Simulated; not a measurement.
# Au2K2Te2Ga, a composed functional: a self-consistent calculation at fixed positions

Program: an electronic-structure code (development build), plane waves with its own PAW datasets. The cell is a crystal's, with a point defect. It was generated, and needn't be a real material.

## Input

Lengths are in Å, energies in eV and positions fractional. Keys for the starting density, mixing and convergence are left out.

```yaml
crystal:
  lattice:
    - [2.563633, 4.26859, 0.000865]
    - [-2.407507, 4.17845, 0.022876]
    - [-0.046162, 0.028747, 10.16863]
  atoms:
    - { symbol: Au, position: [0.291383, 0.323751, 0.27554] }
    - { symbol: Au, position: [0.627741, 0.647169, 0.756763] }
    - { symbol: K, position: [0.976322, 0.029385, 0.024956] }
    - { symbol: K, position: [0.89123, 0.118454, 0.530797] }
    - { symbol: Te, position: [0.421941, 0.27123, 0.765927] }
    - { symbol: Te, position: [0.706948, 0.705492, 0.224278] }
    - { symbol: Ga, position: [0.350485, 0.352849, 0.011223] }
kpoints:
  mp_grid: { grid: [4, 4, 2], shift: [0.0, 0.0, 0.0] }
magnetization:
  spin_polarized: false
scf:
  occupations: { method: fermi_dirac }
  lower_state_search: "off"
hamiltonian:
  pseudopotentials: { kind: paw }
  xc: { exchange: { rpw86: 0.34, pbe: 0.66 }, correlation: lda }
basis:
  ecutwfc: 420
```

## Result

- Free energy: -47610.1784 eV per cell, -6801.4541 eV per atom (its zero depends on the PAW datasets)
- Energy extrapolated to zero smearing: -47610.1389 eV per cell
- Valence electrons: 101
- k-points at the start of the run: 20
- Spin: not polarised

Electrons near each atom are the smooth valence density's integral over a sphere (radii in Å: Au 1.40, K 1.40, Te 1.40, Ga 1.40). The spheres may overlap, only waves up to 11 Å⁻¹ are summed, and the values aren't ionic charges.

| Atom | Electrons |
|---|---|
| Au 1 | 17.87 |
| Au 2 | 17.95 |
| K 3 | 7.95 |
| K 4 | 7.84 |
| Te 5 | 14.36 |
| Te 6 | 14.17 |
| Ga 7 | 12.03 |

Long-wave Fourier components of the smooth valence density, as its integral over the cell times exp(-iG·r), in electrons:

| h k l | d, Å | Re | Im |
|---|---|---|---|
| 0 0 1 | 10.168 | 14.3 | -0.31 |
| 0 0 2 | 5.084 | -31.9 | -1.58 |
| 1 0 0 | 4.352 | -23.1 | -1.24 |
| 1 1 0 | 4.221 | -18.0 | 9.62 |
| 0 1 0 | 4.215 | -15.8 | -15.7 |
| 1 0 -1 | 4.008 | 2.66 | 5.69 |
| 1 0 1 | 3.994 | -14.9 | -20.4 |
| 0 1 1 | 3.909 | -6.31 | -2.32 |
| 1 1 1 | 3.907 | 4.18 | 22.3 |
| 1 1 -1 | 3.891 | -10.6 | -6.30 |
| 0 1 -1 | 3.879 | -3.03 | -1.72 |
| 0 0 3 | 3.389 | 6.31 | -3.72 |
| 1 0 -2 | 3.314 | 19.1 | -0.57 |
| 1 0 2 | 3.298 | 34.3 | -10.9 |

This state isn't known to be the ground state.
